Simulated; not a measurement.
# SiFe2V, HSE06: a self-consistent calculation at fixed positions

Program: an electronic-structure code (development build), plane waves with its own PAW datasets. The cell is strained, with displaced atoms. It was generated, and needn't be a real material.

## Input

Lengths are in Å, energies in eV and positions fractional. Keys for the starting density, mixing and convergence are left out.

```yaml
crystal:
  lattice:
    - [0.035097, 2.820855, 2.867624]
    - [2.947848, 0.011811, 2.89091]
    - [2.927339, 2.823632, 0.03232]
  atoms:
    - { symbol: Si, position: [0.506631, 0.48392, 0.452252] }
    - { symbol: Fe, position: [0.246217, 0.256373, 0.256565], spin: 4.0 }
    - { symbol: Fe, position: [0.773992, 0.756982, 0.709954], spin: 4.0 }
    - { symbol: V, position: [0.970867, 0.017738, 0.018112], spin: 2.0 }
kpoints:
  mp_grid: { grid: [6, 5, 6], shift: [0, 0, 0] }
magnetization:
  spin_polarized: true
scf:
  occupations: { method: fermi_dirac }
hamiltonian:
  pseudopotentials: { kind: paw }
  xc: hse06
basis:
  ecutwfc: 420
```

## Result

- Free energy: -12505.7428 eV per cell, -3126.4357 eV per atom (its zero depends on the PAW datasets)
- Energy extrapolated to zero smearing: -12505.7251 eV per cell
- Valence electrons: 49
- k-points at the start of the run: 92
- Spin: collinear
- Total spin moment of the cell: about 3.0 μB

Electrons near each atom are the smooth valence density's integral over a sphere (radii in Å: Si 1.40, Fe 1.40, V 1.40). The spheres may overlap, only waves up to 11 Å⁻¹ are summed, and the values aren't ionic charges. The spin moments are the program's own, from other spheres that don't overlap.

| Atom | Electrons | Spin moment, μB |
|---|---|---|
| Si 1 | 3.93 | -0.01 |
| Fe 2 | 16.18 | 2.46 |
| Fe 3 | 16.19 | 2.47 |
| V 4 | 12.67 | -1.43 |

Long-wave Fourier components of the smooth valence density, as the integral over the cell of the density times exp(-iG·r), in electrons:

| h k l | d, Å | Re | Im |
|---|---|---|---|
| 1 1 1 | 3.339 | 9.03 | -0.93 |
| 0 1 0 | 3.320 | 7.52 | -1.17 |
| 0 0 1 | 3.290 | 3.98 | -1.83 |
| 1 0 0 | 3.286 | 9.46 | 1.56 |
| 0 1 1 | 2.920 | -13.4 | -2.83 |
| 1 1 0 | 2.863 | -13.1 | 3.01 |
| 1 0 1 | 2.816 | -13.3 | -0.11 |
| 1 2 1 | 2.064 | 23.1 | -1.60 |
| 1 1 2 | 2.032 | 22.2 | 0.88 |
| 1 0 -1 | 2.025 | 21.6 | -1.10 |
| 1 -1 0 | 2.022 | 22.4 | 1.28 |
| 2 1 1 | 2.011 | 22.4 | -0.28 |
| 0 1 -1 | 2.005 | 22.1 | -2.43 |
| 1 2 2 | 1.764 | 1.80 | -1.38 |

This state isn't known to be the ground state.
